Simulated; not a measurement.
# Yb4Sn2, a composed functional: a self-consistent calculation at fixed positions

Program: an electronic-structure code (development build), plane waves with its own PAW datasets. The cell is strained, with displaced atoms. It was generated, and needn't be a real material.

## Input

Lengths are in Å, energies in eV and positions fractional. Keys for the starting density, mixing and convergence are left out.

```yaml
crystal:
  lattice:
    - [2.640128, 4.724604, 0.120594]
    - [-2.6128, 4.708826, 0.036869]
    - [0.110101, 0.119551, 6.846344]
  atoms:
    - { symbol: Yb, position: [0.076908, 0.924939, 0.016557] }
    - { symbol: Yb, position: [0.988, 0.020026, 0.488814] }
    - { symbol: Yb, position: [0.25417, 0.399135, 0.760426] }
    - { symbol: Yb, position: [0.663484, 0.650809, 0.265097] }
    - { symbol: Sn, position: [0.301778, 0.394904, 0.243405] }
    - { symbol: Sn, position: [0.591312, 0.696477, 0.718156] }
kpoints:
  mp_grid: { grid: [4, 4, 3], shift: [0.0, 0.5, 0.0] }
magnetization:
  spin_polarized: false
scf:
  occupations: { method: fermi_dirac }
  lower_state_search: "off"
hamiltonian:
  pseudopotentials: { kind: paw }
  xc:
    exchange: { pbe: { weight: 1.0, kappa: 0.527, mu: 0.184 } }
    correlation: lda
basis:
  ecutwfc: 420
```

## Result

- Free energy: -67372.9789 eV per cell, -11228.8298 eV per atom (its zero depends on the PAW datasets)
- Energy extrapolated to zero smearing: -67372.8638 eV per cell
- Valence electrons: 124
- k-points at the start of the run: 24
- Spin: not polarised

Electrons near each atom are the smooth valence density's integral over a sphere (radii in Å: Yb 1.40, Sn 1.40). The spheres may overlap, only waves up to 11 Å⁻¹ are summed, and the values aren't ionic charges.

| Atom | Electrons |
|---|---|
| Yb 1 | 22.18 |
| Yb 2 | 22.09 |
| Yb 3 | 22.13 |
| Yb 4 | 22.16 |
| Sn 5 | 12.47 |
| Sn 6 | 12.45 |

Long-wave Fourier components of the smooth valence density, as its integral over the cell times exp(-iG·r), in electrons:

| h k l | d, Å | Re | Im |
|---|---|---|---|
| 0 0 1 | 6.841 | -2.67 | -4.01 |
| 1 1 0 | 4.715 | 14.6 | -3.54 |
| 1 0 0 | 4.597 | 14.0 | -15.1 |
| 0 1 0 | 4.578 | -2.51 | 14.6 |
| 1 1 1 | 3.945 | -13.3 | 0.09 |
| 1 0 1 | 3.897 | 19.3 | -13.3 |
| 0 1 -1 | 3.824 | -13.0 | 9.04 |
| 1 1 -1 | 3.822 | 13.9 | 11.3 |
| 0 1 1 | 3.785 | 9.86 | 3.92 |
| 1 0 -1 | 3.740 | -18.6 | -15.2 |
| 0 0 2 | 3.420 | -17.7 | 0.16 |
| 1 1 2 | 2.814 | 49.2 | -2.42 |
| 1 0 2 | 2.805 | 44.9 | 0.22 |
| 0 1 -2 | 2.755 | 55.6 | 2.35 |

This state isn't known to be the ground state.
